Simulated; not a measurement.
# CH4, B3LYP: a self-consistent calculation at fixed positions

Program: an electronic-structure code (development build), plane waves with its own PAW datasets. The system is an isolated atom, molecule or cluster in a periodic box.

## Input

Lengths are in Å, energies in eV and positions fractional. Keys for the starting density, mixing and convergence are left out.

```yaml
crystal:
  lattice:
    - [10.790978, 0.0, 0.0]
    - [0.0, 10.732212, 0.0]
    - [0.0, 0.0, 10.748665]
  atoms:
    - { symbol: C, position: [0.505787643, 0.491864075, 0.500396983] }
    - { symbol: H, position: [0.527973043, 0.57705301, 0.472250221] }
    - { symbol: H, position: [0.579356301, 0.473029411, 0.577700418] }
    - { symbol: H, position: [0.529534033, 0.42294699, 0.422299582] }
    - { symbol: H, position: [0.420643699, 0.479906764, 0.539119345] }
kpoints:
  mp_grid: { grid: [1, 1, 1], shift: [0, 0, 0] }
magnetization:
  spin_polarized: false
scf:
  occupations: { method: fermi_dirac }
hamiltonian:
  pseudopotentials: { kind: paw }
  xc: b3lyp
basis:
  ecutwfc: 420
```

## Result

- Free energy: -317.2767 eV per cell, -63.4553 eV per atom (its zero depends on the PAW datasets)
- Valence electrons: 8
- k-points at the start of the run: 1
- Spin: not polarised

Electrons near each atom are the smooth valence density's integral over a sphere (radii in Å: C 1.06, H 0.66). The spheres may overlap, only waves up to 11 Å⁻¹ are summed, and the values aren't ionic charges.

| Atom | Electrons |
|---|---|
| C 1 | 4.65 |
| H 2 | 1.01 |
| H 3 | 0.79 |
| H 4 | 0.81 |
| H 5 | 0.97 |

Long-wave Fourier components of the smooth valence density, as its integral over the cell times exp(-iG·r), in electrons:

| h k l | d, Å | Re | Im |
|---|---|---|---|
| 1 0 0 | 10.791 | -7.45 | 0.48 |
| 0 0 1 | 10.749 | -7.44 | 0.08 |
| 0 1 0 | 10.732 | -7.46 | -0.49 |
| 1 0 1 | 7.615 | 6.93 | -0.42 |
| 1 0 -1 | 7.615 | 6.94 | -0.40 |
| 1 1 0 | 7.609 | 6.98 | 0.01 |
| 1 -1 0 | 7.609 | 6.90 | -0.86 |
| 0 1 1 | 7.595 | 6.92 | 0.28 |
| 0 1 -1 | 7.595 | 6.97 | 0.53 |
| 1 1 1 | 6.211 | -6.45 | 0.06 |
| 1 1 -1 | 6.211 | -6.53 | -0.06 |
| 1 -1 1 | 6.211 | -6.47 | 0.79 |
| 1 -1 -1 | 6.211 | -6.43 | 0.66 |
| 2 0 0 | 5.396 | 6.01 | -0.85 |

This state isn't known to be the ground state.
